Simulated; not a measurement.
# InSb, PBE: a self-consistent calculation at fixed positions

Program: an electronic-structure code (development build), plane waves with its own PAW datasets. The cell is a slab in vacuum. It was generated, and needn't be a real material.

## Input

Lengths are in Å, energies in eV and positions fractional. Keys for the starting density, mixing and convergence are left out.

```yaml
crystal:
  lattice:
    - [5.734763, 0.0, 0.0]
    - [-0.021971, -3.19654, 0.0]
    - [0.0, 0.0, 9.955546]
  atoms:
    - { symbol: In, position: [0.010191, 0.08162, 0.150595] }
    - { symbol: Sb, position: [0.512235, 0.281449, 0.142262] }
kpoints:
  mp_grid: { grid: [3, 6, 1], shift: [0.0, 0.0, 0.0] }
magnetization:
  spin_polarized: false
scf:
  occupations: { method: fermi_dirac }
  lower_state_search: "off"
hamiltonian:
  pseudopotentials: { kind: paw }
  xc: pbe
basis:
  ecutwfc: 420
```

## Result

- Free energy: -12081.3435 eV per cell, -6040.6717 eV per atom (its zero depends on the PAW datasets)
- Energy extrapolated to zero smearing: -12081.3126 eV per cell
- Valence electrons: 28
- k-points at the start of the run: 10
- Spin: not polarised

Electrons near each atom are the smooth valence density's integral over a sphere (radii in Å: In 1.40, Sb 1.40). The spheres may overlap, only waves up to 11 Å⁻¹ are summed, and the values aren't ionic charges.

| Atom | Electrons |
|---|---|
| In 1 | 11.35 |
| Sb 2 | 12.97 |

Long-wave Fourier components of the smooth valence density, as its integral over the cell times exp(-iG·r), in electrons:

| h k l | d, Å | Re | Im |
|---|---|---|---|
| 0 0 1 | 9.956 | 16.0 | -20.9 |
| 1 0 0 | 5.735 | -1.91 | 0.29 |
| 0 0 2 | 4.978 | -5.85 | -21.5 |
| 1 0 1 | 4.969 | -1.33 | 1.22 |
| 1 0 -1 | 4.969 | -1.70 | -0.83 |
| 1 0 2 | 3.759 | -0.38 | 1.61 |
| 1 0 -2 | 3.759 | -0.84 | -1.58 |
| 0 0 3 | 3.318 | -16.5 | -6.70 |
| 0 1 0 | 3.196 | 5.04 | -13.0 |
| 0 1 1 | 3.043 | -7.09 | -11.7 |
| 0 1 -1 | 3.043 | 12.6 | -3.68 |
| 1 0 3 | 2.872 | 0.70 | 1.43 |
| 1 0 -3 | 2.872 | 0.41 | -1.70 |
| 2 0 0 | 2.867 | 15.4 | -2.21 |

This state isn't known to be the ground state.
